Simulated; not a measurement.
# F6YCs2Na, a composed functional: a self-consistent calculation at fixed positions

Program: an electronic-structure code (development build), plane waves with its own PAW datasets. The cell matches entry 1539464 of the Crystallography Open Database, at 1.002 times its volume per atom.

## Input

Lengths are in Å, energies in eV and positions fractional. Keys for the starting density, mixing and convergence are left out.

```yaml
crystal:
  lattice:
    - [0.0, 4.540969, 4.540969]
    - [4.540969, 0.0, 4.540969]
    - [4.540969, 4.540969, 0.0]
  atoms:
    - { symbol: F, position: [0.75, 0.25, 0.25] }
    - { symbol: F, position: [0.25, 0.75, 0.25] }
    - { symbol: F, position: [0.25, 0.75, 0.75] }
    - { symbol: F, position: [0.75, 0.25, 0.75] }
    - { symbol: F, position: [0.25, 0.25, 0.75] }
    - { symbol: F, position: [0.75, 0.75, 0.25] }
    - { symbol: "Y", position: [0.0, 0.0, 0.0] }
    - { symbol: Cs, position: [0.25, 0.25, 0.25] }
    - { symbol: Cs, position: [0.75, 0.75, 0.75] }
    - { symbol: Na, position: [0.5, 0.5, 0.5] }
kpoints:
  mp_grid: { grid: [2, 2, 2], shift: [0, 0, 0] }
magnetization:
  spin_polarized: false
scf:
  occupations: { method: gaussian, width: 0.0868 }
hamiltonian:
  pseudopotentials: { kind: paw }
  xc: { exchange: pbe, correlation: pbe, exx: { coeff: 0.13 } }
basis:
  ecutwfc: 420
```

## Result

The hybrid ran on the mesh above. Its free energy and density were then corrected to a 4×4×4 mesh, by adding the change that a PBE run showed between the two meshes.

- Free energy: -21548.4028 eV per cell, -2154.8403 eV per atom (its zero depends on the PAW datasets)
- Valence electrons: 80
- k-points at the start of the run: 3
- Spin: not polarised

Electrons near each atom are the smooth valence density's integral over a sphere (radii in Å: F 0.96, Y 1.40, Cs 1.40, Na 1.40). The spheres may overlap, only waves up to 11 Å⁻¹ are summed, and the values aren't ionic charges.

| Atom | Electrons |
|---|---|
| F 1 | 6.72 |
| F 2 | 6.72 |
| F 3 | 6.72 |
| F 4 | 6.72 |
| F 5 | 6.72 |
| F 6 | 6.72 |
| Y 7 | 8.80 |
| Cs 8 | 6.70 |
| Cs 9 | 6.70 |
| Na 10 | 8.46 |

Long-wave Fourier components of the smooth valence density, as its integral over the cell times exp(-iG·r), in electrons:

| h k l | d, Å | Re | Im |
|---|---|---|---|
| 0 0 1 | 5.244 | 0.08 | 0.00 |
| 0 1 0 | 5.244 | 0.08 | 0.00 |
| 1 0 0 | 5.244 | 0.08 | 0.00 |
| 1 1 1 | 5.244 | 0.08 | 0.00 |
| 0 1 1 | 4.541 | 17.2 | 0.00 |
| 1 0 1 | 4.541 | 17.2 | 0.00 |
| 1 1 0 | 4.541 | 17.2 | 0.00 |
| 1 -1 0 | 3.211 | 7.76 | 0.00 |
| 1 2 1 | 3.211 | 7.76 | 0.00 |
| 2 1 1 | 3.211 | 7.76 | 0.00 |
| 0 1 -1 | 3.211 | 7.76 | 0.00 |
| 1 0 -1 | 3.211 | 7.76 | 0.00 |
| 1 1 2 | 3.211 | 7.76 | 0.00 |
| 0 1 2 | 2.738 | -1.70 | 0.00 |

This state isn't known to be the ground state.
